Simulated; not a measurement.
# Mg2Na2Sb2, revPBE: a self-consistent calculation at fixed positions

Program: an electronic-structure code (development build), plane waves with its own PAW datasets. The cell matches entry 9008323 of the Crystallography Open Database, at 1.044 times its volume per atom.

## Input

Lengths are in Å, energies in eV and positions fractional. Keys for the starting density, mixing and convergence are left out.

```yaml
crystal:
  lattice:
    - [4.720052, 0.0, 0.0]
    - [0.0, 4.720052, 0.0]
    - [0.0, 0.0, 7.750097]
  atoms:
    - { symbol: Mg, position: [0.0, 0.0, 0.0] }
    - { symbol: Mg, position: [0.5, 0.5, 0.0] }
    - { symbol: Na, position: [0.5, 0.0, 0.63839] }
    - { symbol: Na, position: [0.0, 0.5, 0.36161] }
    - { symbol: Sb, position: [0.5, 0.0, 0.22429] }
    - { symbol: Sb, position: [0.0, 0.5, 0.77571] }
kpoints:
  mp_grid: { grid: [4, 4, 3], shift: [0.0, 0.0, 0.5] }
magnetization:
  spin_polarized: false
scf:
  occupations: { method: fermi_dirac }
  lower_state_search: "off"
hamiltonian:
  pseudopotentials: { kind: paw }
  xc: revpbe
basis:
  ecutwfc: 420
```

## Result

- Free energy: -19812.8945 eV per cell, -3302.1491 eV per atom (its zero depends on the PAW datasets)
- Energy extrapolated to zero smearing: -19812.8941 eV per cell
- Valence electrons: 68
- k-points at the start of the run: 12
- Spin: not polarised

Electrons near each atom are the smooth valence density's integral over a sphere (radii in Å: Mg 1.40, Na 1.40, Sb 1.40). The spheres may overlap, only waves up to 11 Å⁻¹ are summed, and the values aren't ionic charges.

| Atom | Electrons |
|---|---|
| Mg 1 | 8.86 |
| Mg 2 | 8.86 |
| Na 3 | 8.18 |
| Na 4 | 8.18 |
| Sb 5 | 13.20 |
| Sb 6 | 13.20 |

Long-wave Fourier components of the smooth valence density, as its integral over the cell times exp(-iG·r), in electrons:

| h k l | d, Å | Re | Im |
|---|---|---|---|
| 0 0 1 | 7.750 | 12.2 | 0.00 |
| 0 1 1 | 4.031 | 0.00 | -10.6 |
| 0 1 -1 | 4.031 | 0.00 | 10.6 |
| 1 0 1 | 4.031 | 0.00 | 10.6 |
| 1 0 -1 | 4.031 | 0.00 | -10.6 |
| 0 0 2 | 3.875 | -7.22 | 0.00 |
| 1 1 0 | 3.338 | -18.4 | 0.00 |
| 1 -1 0 | 3.338 | -18.4 | 0.00 |
| 1 1 1 | 3.065 | 20.0 | 0.00 |
| 1 1 -1 | 3.065 | 20.0 | 0.00 |
| 1 -1 1 | 3.065 | 20.0 | 0.00 |
| 1 -1 -1 | 3.065 | 20.0 | 0.00 |
| 0 1 2 | 2.995 | 0.00 | -18.8 |
| 0 1 -2 | 2.995 | 0.00 | 18.8 |

This state isn't known to be the ground state.
